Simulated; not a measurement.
# MoPt2, PBE: a self-consistent calculation at fixed positions

Program: an electronic-structure code (development build), plane waves with its own PAW datasets. The cell is disordered. It was generated, and needn't be a real material.

## Input

Lengths are in Å, energies in eV and positions fractional. Keys for the starting density, mixing and convergence are left out.

```yaml
crystal:
  lattice:
    - [4.418751, 0.563052, 0.31322]
    - [-0.83145, 3.405626, 0.261326]
    - [0.881657, -0.311815, 2.93325]
  atoms:
    - { symbol: Mo, position: [0.852887, 0.174801, 0.17553] }
    - { symbol: Pt, position: [0.412809, 0.167647, 0.896953] }
    - { symbol: Pt, position: [0.127859, 0.731278, 0.495744] }
kpoints:
  mp_grid: { grid: [4, 5, 6], shift: [0.0, 0.0, 0.5] }
magnetization:
  spin_polarized: false
scf:
  occupations: { method: fermi_dirac }
  lower_state_search: "off"
hamiltonian:
  pseudopotentials: { kind: paw }
  xc: pbe
basis:
  ecutwfc: 420
```

## Result

- Free energy: -29999.0544 eV per cell, -9999.6848 eV per atom (its zero depends on the PAW datasets)
- Energy extrapolated to zero smearing: -29999.0133 eV per cell
- Valence electrons: 50
- k-points at the start of the run: 60
- Spin: not polarised

Electrons near each atom are the smooth valence density's integral over a sphere (radii in Å: Mo 1.40, Pt 1.40). The spheres may overlap, only waves up to 11 Å⁻¹ are summed, and the values aren't ionic charges.

| Atom | Electrons |
|---|---|
| Mo 1 | 13.35 |
| Pt 2 | 17.79 |
| Pt 3 | 17.59 |

Long-wave Fourier components of the smooth valence density, as its integral over the cell times exp(-iG·r), in electrons:

| h k l | d, Å | Re | Im |
|---|---|---|---|
| 1 0 0 | 4.190 | 3.91 | -8.91 |
| 0 1 0 | 3.488 | 8.68 | -6.36 |
| 0 0 1 | 2.892 | 1.23 | -0.51 |
| 1 0 1 | 2.864 | -4.07 | -3.75 |
| 1 -1 0 | 2.792 | -10.8 | -9.80 |
| 1 1 0 | 2.582 | 4.14 | 10.5 |
| 1 -1 1 | 2.352 | 15.0 | 3.32 |
| 0 1 -1 | 2.299 | 5.24 | -15.8 |
| 0 1 1 | 2.161 | 4.74 | -14.1 |
| 1 1 1 | 2.097 | -9.67 | -11.0 |
| 2 0 0 | 2.095 | 1.76 | 3.77 |
| 1 0 -1 | 2.080 | -13.3 | 9.83 |
| 2 0 1 | 2.049 | 2.23 | 16.1 |
| 2 -1 1 | 1.870 | -0.74 | 4.87 |

This state isn't known to be the ground state.
